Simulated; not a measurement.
# Bi2O4BrTb, r2SCAN: a self-consistent calculation at fixed positions

Program: an electronic-structure code (development build), plane waves with its own PAW datasets. The cell is a crystal's, with a point defect. It was generated, and needn't be a real material.

## Input

Lengths are in Å, energies in eV and positions fractional. Keys for the starting density, mixing and convergence are left out.

```yaml
crystal:
  lattice:
    - [3.836042, -0.045097, 0.029956]
    - [-0.045097, 3.977833, 0.006041]
    - [0.070696, 0.014256, 9.611063]
  atoms:
    - { symbol: Bi, position: [0.996608, 0.999391, 0.998708] }
    - { symbol: O, position: [0.490499, 0.994699, 0.84438] }
    - { symbol: O, position: [0.001529, 0.496644, 0.844808] }
    - { symbol: O, position: [0.504031, 0.002856, 0.155736] }
    - { symbol: O, position: [0.000395, 0.496364, 0.153159] }
    - { symbol: Br, position: [0.993956, 0.022108, 0.495552] }
    - { symbol: Tb, position: [0.502467, 0.505863, 0.727996] }
    - { symbol: Bi, position: [0.494427, 0.504524, 0.274581] }
kpoints:
  mp_grid: { grid: [5, 5, 2], shift: [0.5, 0.5, 0.5] }
magnetization:
  spin_polarized: false
scf:
  occupations: { method: fermi_dirac, width: 0.0491 }
  lower_state_search: standard
hamiltonian:
  pseudopotentials: { kind: paw }
  xc: r2scan
total_charge: -1
basis:
  ecutwfc: 500
```

## Result

- Free energy: -39834.1017 eV per cell, -4979.2627 eV per atom (its zero depends on the PAW datasets)
- Energy extrapolated to zero smearing: -39834.0612 eV per cell
- Valence electrons: 81
- k-points at the start of the run: 25
- Spin: not polarised

Electrons near each atom are the smooth valence density's integral over a sphere (radii in Å: Bi 1.40, O 0.95, Br 1.40, Tb 1.40). The spheres may overlap, only waves up to 11 Å⁻¹ are summed, and the values aren't ionic charges.

| Atom | Electrons |
|---|---|
| Bi 1 | 12.61 |
| O 2 | 5.73 |
| O 3 | 5.74 |
| O 4 | 5.69 |
| O 5 | 5.70 |
| Br 6 | 6.15 |
| Tb 7 | 17.04 |
| Bi 8 | 12.80 |

Long-wave Fourier components of the smooth valence density, as its integral over the cell times exp(-iG·r), in electrons:

| h k l | d, Å | Re | Im |
|---|---|---|---|
| 0 0 1 | 9.610 | 16.1 | 4.00 |
| 0 0 2 | 4.805 | -17.2 | -0.10 |
| 0 1 0 | 3.977 | -9.63 | 0.09 |
| 1 0 0 | 3.835 | -9.49 | -0.01 |
| 0 1 1 | 3.679 | 8.35 | -3.56 |
| 0 1 -1 | 3.671 | 9.24 | 4.35 |
| 1 0 1 | 3.581 | 8.65 | -3.92 |
| 1 0 -1 | 3.543 | 8.87 | 3.79 |
| 0 0 3 | 3.203 | -4.78 | -4.11 |
| 0 1 2 | 3.069 | 29.8 | 0.07 |
| 0 1 -2 | 3.059 | 30.0 | -2.00 |
| 1 0 2 | 3.020 | 30.3 | 1.39 |
| 1 0 -2 | 2.975 | 28.8 | -0.49 |
| 1 -1 0 | 2.793 | 10.7 | 1.43 |

This state isn't known to be the ground state.
